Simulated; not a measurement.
# As2NaZn2, PBE: a self-consistent calculation at fixed positions

Program: an electronic-structure code (development build), plane waves with its own PAW datasets. The cell is a known structure type with other elements put in, then strained and with its atoms displaced. It was generated, and needn't be a real material.

## Input

Lengths are in Å, energies in eV and positions fractional. Keys for the starting density, mixing and convergence are left out.

```yaml
crystal:
  lattice:
    - [4.067377, 0.010069, 0.021373]
    - [-2.024969, 3.504139, -0.007371]
    - [0.035999, 0.006449, 6.833301]
  atoms:
    - { symbol: As, position: [0.318569, 0.648734, 0.253546] }
    - { symbol: As, position: [0.693141, 0.370056, 0.718593] }
    - { symbol: Na, position: [0.933018, 0.007239, 0.013054] }
    - { symbol: Zn, position: [0.354267, 0.709306, 0.631337] }
    - { symbol: Zn, position: [0.732584, 0.462923, 0.373733] }
kpoints:
  mp_grid: { grid: [5, 5, 3], shift: [0.0, 0.0, 0.0] }
magnetization:
  spin_polarized: false
scf:
  occupations: { method: fermi_dirac, width: 0.0133 }
  lower_state_search: "off"
hamiltonian:
  pseudopotentials: { kind: paw }
  xc: pbe
basis:
  ecutwfc: 420
```

## Result

- Free energy: -17837.2930 eV per cell, -3567.4586 eV per atom (its zero depends on the PAW datasets)
- Energy extrapolated to zero smearing: -17837.2922 eV per cell
- Valence electrons: 63
- k-points at the start of the run: 38
- Spin: not polarised

Electrons near each atom are the smooth valence density's integral over a sphere (radii in Å: As 1.40, Na 1.40, Zn 1.40). The spheres may overlap, only waves up to 11 Å⁻¹ are summed, and the values aren't ionic charges.

| Atom | Electrons |
|---|---|
| As 1 | 14.27 |
| As 2 | 14.27 |
| Na 3 | 8.37 |
| Zn 4 | 11.47 |
| Zn 5 | 11.60 |

Long-wave Fourier components of the smooth valence density, as its integral over the cell times exp(-iG·r), in electrons:

| h k l | d, Å | Re | Im |
|---|---|---|---|
| 0 0 1 | 6.833 | -9.94 | -0.71 |
| 1 0 0 | 3.526 | -8.66 | 5.03 |
| 1 -1 0 | 3.511 | -10.7 | 1.13 |
| 0 1 0 | 3.509 | -18.3 | 7.22 |
| 0 0 2 | 3.417 | -14.9 | -4.84 |
| 1 0 1 | 3.147 | 3.52 | -3.24 |
| 1 -1 1 | 3.134 | 18.7 | 2.91 |
| 0 1 1 | 3.124 | 23.8 | -0.25 |
| 1 0 -1 | 3.121 | 18.7 | 2.61 |
| 0 1 -1 | 3.119 | 7.40 | -6.24 |
| 1 -1 -1 | 3.113 | 3.96 | 9.14 |
| 1 0 2 | 2.466 | 2.84 | 7.01 |
| 1 -1 2 | 2.459 | 23.8 | 5.97 |
| 0 1 2 | 2.450 | 22.9 | -6.29 |

This state isn't known to be the ground state.
